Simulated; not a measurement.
# Ir4Se2, a composed functional: a self-consistent calculation at fixed positions

Program: an electronic-structure code (development build), plane waves with its own PAW datasets. The cell is a known structure type with other elements put in, at an estimated volume. It was generated, and needn't be a real material.

## Input

Lengths are in Å, energies in eV and positions fractional. Keys for the starting density, mixing and convergence are left out.

```yaml
crystal:
  lattice:
    - [0.0, 3.824463, 3.824463]
    - [3.824463, 0.0, 3.824463]
    - [3.824463, 3.824463, 0.0]
  atoms:
    - { symbol: Ir, position: [0.625, 0.625, 0.625] }
    - { symbol: Ir, position: [0.125, 0.625, 0.625] }
    - { symbol: Ir, position: [0.625, 0.625, 0.125] }
    - { symbol: Ir, position: [0.625, 0.125, 0.625] }
    - { symbol: Se, position: [0.0, 0.0, 0.0] }
    - { symbol: Se, position: [0.25, 0.25, 0.25] }
kpoints:
  mp_grid: { grid: [2, 2, 2], shift: [0, 0, 0] }
magnetization:
  spin_polarized: false
scf:
  occupations: { method: methfessel_paxton, width: 0.021 }
hamiltonian:
  pseudopotentials: { kind: paw }
  xc: { exchange: pbe, correlation: pbe, exx: { coeff: 0.14 } }
basis:
  ecutwfc: 420
```

## Result

The hybrid ran on the mesh above. Its free energy and density were then corrected to a 4×4×4 mesh, by adding the change that a PBE run showed between the two meshes.

- Free energy: -58670.9617 eV per cell, -9778.4936 eV per atom (its zero depends on the PAW datasets)
- Valence electrons: 100
- k-points at the start of the run: 3
- Spin: not polarised

Electrons near each atom are the smooth valence density's integral over a sphere (radii in Å: Ir 1.40, Se 1.40). The spheres may overlap, only waves up to 11 Å⁻¹ are summed, and the values aren't ionic charges.

| Atom | Electrons |
|---|---|
| Ir 1 | 15.83 |
| Ir 2 | 15.83 |
| Ir 3 | 15.83 |
| Ir 4 | 15.83 |
| Se 5 | 14.57 |
| Se 6 | 14.57 |

Long-wave Fourier components of the smooth valence density, as its integral over the cell times exp(-iG·r), in electrons:

| h k l | d, Å | Re | Im |
|---|---|---|---|
| 0 0 1 | 4.416 | -5.45 | 5.45 |
| 0 1 0 | 4.416 | -5.45 | 5.45 |
| 1 0 0 | 4.416 | -5.45 | 5.45 |
| 1 1 1 | 4.416 | -5.45 | -5.45 |
| 0 1 -1 | 2.704 | 19.9 | 0.00 |
| 1 0 -1 | 2.704 | 19.9 | 0.00 |
| 1 1 2 | 2.704 | 19.9 | 0.00 |
| 1 2 1 | 2.704 | 19.9 | 0.00 |
| 1 -1 0 | 2.704 | 19.9 | 0.00 |
| 2 1 1 | 2.704 | 19.9 | 0.00 |
| 0 1 2 | 2.306 | 19.0 | 19.0 |
| 0 2 1 | 2.306 | 19.0 | 19.0 |
| 1 0 2 | 2.306 | 19.0 | 19.0 |
| 1 1 -1 | 2.306 | 19.0 | -19.0 |

This state isn't known to be the ground state.
